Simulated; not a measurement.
# Lu2O8N2, a composed functional: a self-consistent calculation at fixed positions

Program: an electronic-structure code (development build), plane waves with its own PAW datasets. The cell is a known structure type with other elements put in, at an estimated volume. It was generated, and needn't be a real material.

## Input

Lengths are in Å, energies in eV and positions fractional. Keys for the starting density, mixing and convergence are left out.

```yaml
crystal:
  lattice:
    - [-3.423179, 3.423179, 3.019046]
    - [3.423179, -3.423179, 3.019046]
    - [3.423179, 3.423179, -3.019046]
  atoms:
    - { symbol: Lu, position: [0.0, 0.0, 0.0] }
    - { symbol: Lu, position: [0.75, 0.25, 0.5] }
    - { symbol: O, position: [0.511, 0.331, 0.18] }
    - { symbol: O, position: [0.081, 0.401, 0.32] }
    - { symbol: O, position: [0.151, 0.331, 0.82] }
    - { symbol: O, position: [0.081, 0.761, 0.68] }
    - { symbol: O, position: [0.239, 0.919, 0.32] }
    - { symbol: O, position: [0.669, 0.489, 0.82] }
    - { symbol: O, position: [0.599, 0.919, 0.68] }
    - { symbol: O, position: [0.669, 0.849, 0.18] }
    - { symbol: "N", position: [0.5, 0.5, 0.0] }
    - { symbol: "N", position: [0.25, 0.75, 0.5] }
kpoints:
  mp_grid: { grid: [4, 4, 4], shift: [0.0, 0.0, 0.0] }
magnetization:
  spin_polarized: false
scf:
  occupations: { method: fermi_dirac }
  lower_state_search: "off"
hamiltonian:
  pseudopotentials: { kind: paw }
  xc: { exchange: r2scan, correlation: pbesol }
basis:
  ecutwfc: 500
```

## Result

- Free energy: -34833.3235 eV per cell, -2902.7770 eV per atom (its zero depends on the PAW datasets)
- Energy extrapolated to zero smearing: -34833.3233 eV per cell
- Valence electrons: 108
- k-points at the start of the run: 13
- Spin: not polarised

Electrons near each atom are the smooth valence density's integral over a sphere (radii in Å: Lu 1.40, O 0.95, N 1.02). The spheres may overlap, only waves up to 11 Å⁻¹ are summed, and the values aren't ionic charges.

| Atom | Electrons |
|---|---|
| Lu 1 | 22.91 |
| Lu 2 | 22.91 |
| O 3 | 5.62 |
| O 4 | 5.62 |
| O 5 | 5.62 |
| O 6 | 5.62 |
| O 7 | 5.62 |
| O 8 | 5.62 |
| O 9 | 5.62 |
| O 10 | 5.62 |
| N 11 | 4.70 |
| N 12 | 4.70 |

Long-wave Fourier components of the smooth valence density, as its integral over the cell times exp(-iG·r), in electrons:

| h k l | d, Å | Re | Im |
|---|---|---|---|
| 0 1 0 | 4.529 | 14.6 | -14.6 |
| 0 1 -1 | 4.529 | 14.6 | 14.6 |
| 1 0 0 | 4.529 | 14.6 | 14.6 |
| 1 0 -1 | 4.529 | 14.6 | -14.6 |
| 1 -1 -1 | 3.423 | 49.8 | 0.00 |
| 1 -1 1 | 3.423 | 49.8 | 0.00 |
| 0 1 1 | 2.731 | 6.90 | 6.90 |
| 0 1 -2 | 2.731 | 6.90 | -6.90 |
| 1 0 -2 | 2.731 | 6.90 | 6.90 |
| 1 -2 0 | 2.731 | 6.90 | -6.90 |
| 1 -2 1 | 2.731 | 6.90 | 6.90 |
| 2 -1 0 | 2.731 | 6.90 | -6.90 |
| 2 -1 -1 | 2.731 | 6.90 | 6.90 |
| 1 0 1 | 2.731 | 6.90 | -6.90 |

This state isn't known to be the ground state.
